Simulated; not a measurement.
# Br2Li2O4H8, r2SCAN: a self-consistent calculation at fixed positions

Program: an electronic-structure code (development build), plane waves with its own PAW datasets. The cell is a slab in vacuum. It was generated, and needn't be a real material.

## Input

Lengths are in Å, energies in eV and positions fractional. Keys for the starting density, mixing and convergence are left out.

```yaml
crystal:
  lattice:
    - [5.446783, 0.0, 0.0]
    - [2.140273, 6.229476, 0.0]
    - [0.0, 0.0, 17.972553]
  atoms:
    - { symbol: Br, position: [0.498073, 0.038866, 0.180907] }
    - { symbol: Br, position: [0.094713, 0.641373, 0.271062] }
    - { symbol: Li, position: [0.358673, 0.573386, 0.043044] }
    - { symbol: Li, position: [0.845023, 0.657856, 0.120241] }
    - { symbol: O, position: [0.106666, 0.839303, 0.082405] }
    - { symbol: O, position: [0.107487, 0.416272, 0.076614] }
    - { symbol: O, position: [0.63275, 0.716754, 0.017935] }
    - { symbol: O, position: [0.578258, 0.534477, 0.152215] }
    - { symbol: H, position: [0.150036, 0.889501, 0.134196] }
    - { symbol: H, position: [0.062972, 0.347165, 0.033268] }
    - { symbol: H, position: [0.166877, 0.124225, 0.277353] }
    - { symbol: H, position: [0.428372, 0.568197, 0.181454] }
    - { symbol: H, position: [0.604365, 0.880427, 0.016633] }
    - { symbol: H, position: [0.616316, 0.371922, 0.151165] }
    - { symbol: H, position: [0.02933, 0.959326, 0.056342] }
    - { symbol: H, position: [0.168866, 0.295113, 0.115826] }
kpoints:
  mp_grid: { grid: [4, 3, 1], shift: [0.5, 0.0, 0.0] }
magnetization:
  spin_polarized: false
scf:
  occupations: { method: fermi_dirac, width: 0.1043 }
  lower_state_search: "off"
hamiltonian:
  pseudopotentials: { kind: paw }
  xc: r2scan
basis:
  ecutwfc: 500
```

## Result

- Free energy: -8399.6072 eV per cell, -524.9755 eV per atom (its zero depends on the PAW datasets)
- Energy extrapolated to zero smearing: -8399.5589 eV per cell
- Valence electrons: 52
- k-points at the start of the run: 6
- Spin: not polarised

Electrons near each atom are the smooth valence density's integral over a sphere (radii in Å: Br 1.40, Li 1.40, O 0.95, H 0.66). The spheres may overlap, only waves up to 11 Å⁻¹ are summed, and the values aren't ionic charges.

| Atom | Electrons |
|---|---|
| Br 1 | 5.96 |
| Br 2 | 5.96 |
| Li 3 | 3.03 |
| Li 4 | 3.22 |
| O 5 | 6.04 |
| O 6 | 5.98 |
| O 7 | 5.71 |
| O 8 | 6.02 |
| H 9 | 0.86 |
| H 10 | 1.03 |
| H 11 | 0.35 |
| H 12 | 1.14 |
| H 13 | 0.90 |
| H 14 | 0.92 |
| H 15 | 1.25 |
| H 16 | 0.88 |

Long-wave Fourier components of the smooth valence density, as its integral over the cell times exp(-iG·r), in electrons:

| h k l | d, Å | Re | Im |
|---|---|---|---|
| 0 0 1 | 17.973 | 31.6 | -31.8 |
| 0 0 2 | 8.986 | 2.83 | -28.0 |
| 0 1 0 | 6.229 | -9.88 | 14.7 |
| 0 0 3 | 5.991 | -2.81 | -13.4 |
| 0 1 1 | 5.886 | 0.68 | 15.1 |
| 0 1 -1 | 5.886 | -12.8 | 3.81 |
| 1 0 0 | 5.151 | -0.50 | -4.52 |
| 0 1 2 | 5.120 | 2.47 | 9.14 |
| 0 1 -2 | 5.120 | -5.96 | -0.45 |
| 1 0 1 | 4.952 | -5.87 | -0.79 |
| 1 0 -1 | 4.952 | 2.52 | -0.87 |
| 1 1 0 | 4.811 | -4.47 | 0.27 |
| 1 1 1 | 4.647 | 0.28 | -2.46 |
| 1 1 -1 | 4.647 | -6.09 | -5.68 |

This state isn't known to be the ground state.
